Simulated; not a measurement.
# As3Tb, PBE: a self-consistent calculation at fixed positions

Program: an electronic-structure code (development build), plane waves with its own PAW datasets. The cell is a known structure type with other elements put in, at an estimated volume. It was generated, and needn't be a real material.

## Input

Lengths are in Å, energies in eV and positions fractional. Keys for the starting density, mixing and convergence are left out.

```yaml
crystal:
  lattice:
    - [4.326089, 0.0, 0.0]
    - [0.0, 4.326089, 0.0]
    - [0.0, 0.0, 4.326089]
  atoms:
    - { symbol: As, position: [0.0, 0.5, 0.5] }
    - { symbol: As, position: [0.5, 0.0, 0.5] }
    - { symbol: As, position: [0.5, 0.5, 0.0] }
    - { symbol: Tb, position: [0.0, 0.0, 0.0] }
kpoints:
  mp_grid: { grid: [4, 4, 4], shift: [0.0, 0.0, 0.0] }
magnetization:
  spin_polarized: false
scf:
  occupations: { method: fermi_dirac, width: 0.0639 }
  lower_state_search: "off"
hamiltonian:
  pseudopotentials: { kind: paw }
  xc: pbe
basis:
  ecutwfc: 420
```

## Result

- Free energy: -24509.3448 eV per cell, -6127.3362 eV per atom (its zero depends on the PAW datasets)
- Energy extrapolated to zero smearing: -24509.1543 eV per cell
- Valence electrons: 64
- k-points at the start of the run: 10
- Spin: not polarised

Electrons near each atom are the smooth valence density's integral over a sphere (radii in Å: As 1.40, Tb 1.40). The spheres may overlap, only waves up to 11 Å⁻¹ are summed, and the values aren't ionic charges.

| Atom | Electrons |
|---|---|
| As 1 | 13.90 |
| As 2 | 13.90 |
| As 3 | 13.90 |
| Tb 4 | 16.95 |

Long-wave Fourier components of the smooth valence density, as its integral over the cell times exp(-iG·r), in electrons:

| h k l | d, Å | Re | Im |
|---|---|---|---|
| 0 0 1 | 4.326 | 2.46 | 0.00 |
| 0 1 0 | 4.326 | 2.46 | 0.00 |
| 1 0 0 | 4.326 | 2.46 | 0.00 |
| 0 1 1 | 3.059 | 1.61 | 0.00 |
| 0 1 -1 | 3.059 | 1.61 | 0.00 |
| 1 0 1 | 3.059 | 1.61 | 0.00 |
| 1 0 -1 | 3.059 | 1.61 | 0.00 |
| 1 1 0 | 3.059 | 1.61 | 0.00 |
| 1 -1 0 | 3.059 | 1.61 | 0.00 |
| 1 1 1 | 2.498 | 36.2 | 0.00 |
| 1 1 -1 | 2.498 | 36.2 | 0.00 |
| 1 -1 1 | 2.498 | 36.2 | 0.00 |
| 1 -1 -1 | 2.498 | 36.2 | 0.00 |
| 0 0 2 | 2.163 | 31.6 | 0.00 |

This state isn't known to be the ground state.
